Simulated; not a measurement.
# Ca2V2O4, PBE with spin-orbit coupling: a self-consistent calculation at fixed positions

Program: an electronic-structure code (development build), plane waves with its own PAW datasets. The cell is a known structure type with other elements put in, at an estimated volume. It was generated, and needn't be a real material.

## Input

Lengths are in Å, energies in eV and positions fractional. Keys for the starting density, mixing and convergence are left out.

```yaml
crystal:
  lattice:
    - [3.905484, 0.0, 0.0]
    - [0.0, 3.905484, 0.0]
    - [0.0, 0.0, 6.733996]
  atoms:
    - { symbol: Ca, position: [0.5, 0.5, 0.25] }
    - { symbol: Ca, position: [0.5, 0.5, 0.75] }
    - { symbol: V, position: [0.0, 0.0, 0.0], spin: 2, spin_axis: [0.0, 0.0, 1.0] }
    - { symbol: V, position: [0.0, 0.0, 0.5], spin: 2, spin_axis: [0.0, 0.0, 1.0] }
    - { symbol: O, position: [0.5, 0.0, 0.0] }
    - { symbol: O, position: [0.5, 0.0, 0.5] }
    - { symbol: O, position: [0.0, 0.5, 0.0] }
    - { symbol: O, position: [0.0, 0.5, 0.5] }
kpoints:
  mp_grid: { grid: [5, 5, 3], shift: [0.5, 0.5, 0.5] }
magnetization:
  noncollinear: true
  spin_orbit: true
scf:
  occupations: { method: cold, width: 0.1791 }
hamiltonian:
  pseudopotentials: { kind: paw_fr }
  xc: pbe
basis:
  ecutwfc: 420
```

## Result

- Free energy: -11737.4919 eV per cell, -1467.1865 eV per atom (its zero depends on the PAW datasets)
- Energy extrapolated to zero smearing: -11737.4976 eV per cell
- Valence electrons: 70
- k-points at the start of the run: 12
- Spin: spinor wavefunctions, with every site's spin moment under 0.01 μB

Electrons near each atom are the smooth valence density's integral over a sphere (radii in Å: Ca 1.40, V 1.40, O 0.95). The spheres may overlap, only waves up to 11 Å⁻¹ are summed, and the values aren't ionic charges.

| Atom | Electrons |
|---|---|
| Ca 1 | 8.51 |
| Ca 2 | 8.51 |
| V 3 | 12.80 |
| V 4 | 12.80 |
| O 5 | 5.70 |
| O 6 | 5.70 |
| O 7 | 5.70 |
| O 8 | 5.70 |

Long-wave Fourier components of the smooth valence density, as its integral over the cell times exp(-iG·r), in electrons:

| h k l | d, Å | Re | Im |
|---|---|---|---|
| 0 1 0 | 3.905 | 5.97 | 0.00 |
| 1 0 0 | 3.905 | 5.97 | 0.00 |
| 0 0 2 | 3.367 | 24.3 | 0.00 |
| 1 1 0 | 2.762 | 9.23 | 0.00 |
| 1 -1 0 | 2.762 | 9.23 | 0.00 |
| 0 1 2 | 2.550 | 24.1 | 0.00 |
| 0 1 -2 | 2.550 | 24.1 | 0.00 |
| 1 0 2 | 2.550 | 24.1 | 0.00 |
| 1 0 -2 | 2.550 | 24.1 | 0.00 |
| 1 1 2 | 2.135 | -8.85 | 0.00 |
| 1 1 -2 | 2.135 | -8.85 | 0.00 |
| 1 -1 2 | 2.135 | -8.85 | 0.00 |
| 1 -1 -2 | 2.135 | -8.85 | 0.00 |
| 0 2 0 | 1.953 | 29.7 | 0.00 |

A later search on this cell and these settings reached a state 16 meV per atom lower, so the state above isn't the ground state.
